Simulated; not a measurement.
# K2NaAlF6, r2SCAN: a self-consistent calculation at fixed positions

Program: an electronic-structure code (development build), plane waves with its own PAW datasets. The cell is strained, with displaced atoms. It was generated, and needn't be a real material.

## Input

Lengths are in Å, energies in eV and positions fractional. Keys for the starting density, mixing and convergence are left out.

```yaml
crystal:
  lattice:
    - [0.139655, 4.354524, 4.232444]
    - [4.170468, 0.206036, 4.166064]
    - [4.276253, 4.39393, 0.10025]
  atoms:
    - { symbol: K, position: [0.235516, 0.258918, 0.23781] }
    - { symbol: K, position: [0.757438, 0.764154, 0.759006] }
    - { symbol: Na, position: [0.548113, 0.490813, 0.471735] }
    - { symbol: Al, position: [0.00018, 0.001868, 0.959475] }
    - { symbol: F, position: [0.765083, 0.192953, 0.268389] }
    - { symbol: F, position: [0.207824, 0.797075, 0.19973] }
    - { symbol: F, position: [0.212016, 0.797118, 0.775767] }
    - { symbol: F, position: [0.799577, 0.214117, 0.757514] }
    - { symbol: F, position: [0.190133, 0.238847, 0.776954] }
    - { symbol: F, position: [0.791471, 0.797635, 0.189319] }
kpoints:
  mp_grid: { grid: [4, 4, 4], shift: [0.0, 0.5, 0.0] }
magnetization:
  spin_polarized: false
scf:
  occupations: { method: gaussian, width: 0.1104 }
  lower_state_search: "off"
hamiltonian:
  pseudopotentials: { kind: paw }
  xc: r2scan
basis:
  ecutwfc: 500
```

## Result

- Free energy: -9988.4428 eV per cell, -998.8443 eV per atom (its zero depends on the PAW datasets)
- Energy extrapolated to zero smearing: -9988.4428 eV per cell
- Valence electrons: 72
- k-points at the start of the run: 32
- Spin: not polarised

Electrons near each atom are the smooth valence density's integral over a sphere (radii in Å: K 1.40, Na 1.40, Al 1.40, F 0.96). The spheres may overlap, only waves up to 11 Å⁻¹ are summed, and the values aren't ionic charges.

| Atom | Electrons |
|---|---|
| K 1 | 7.80 |
| K 2 | 7.81 |
| Na 3 | 8.37 |
| Al 4 | 5.50 |
| F 5 | 6.74 |
| F 6 | 6.76 |
| F 7 | 6.86 |
| F 8 | 6.82 |
| F 9 | 6.79 |
| F 10 | 6.82 |

Long-wave Fourier components of the smooth valence density, as the integral over the cell of the density times exp(-iG·r), in electrons:

| h k l | d, Å | Re | Im |
|---|---|---|---|
| 1 1 1 | 5.007 | -0.40 | 1.04 |
| 0 0 1 | 4.852 | 0.76 | -0.47 |
| 1 0 0 | 4.792 | 4.85 | 2.60 |
| 0 1 0 | 4.694 | 3.74 | -0.74 |
| 1 0 1 | 4.263 | 9.48 | -1.11 |
| 0 1 1 | 4.148 | 8.80 | 5.23 |
| 1 1 0 | 4.147 | 9.51 | 0.03 |
| 1 1 2 | 3.063 | 7.10 | 2.17 |
| 2 1 1 | 3.033 | 8.41 | -3.65 |
| 1 2 1 | 2.942 | 7.95 | 0.13 |
| 1 0 -1 | 2.923 | 7.20 | -6.62 |
| 0 1 -1 | 2.916 | 7.64 | 3.92 |
| 1 -1 0 | 2.890 | 7.91 | -0.08 |
| 2 1 2 | 2.631 | -6.78 | 0.67 |

This state isn't known to be the ground state.
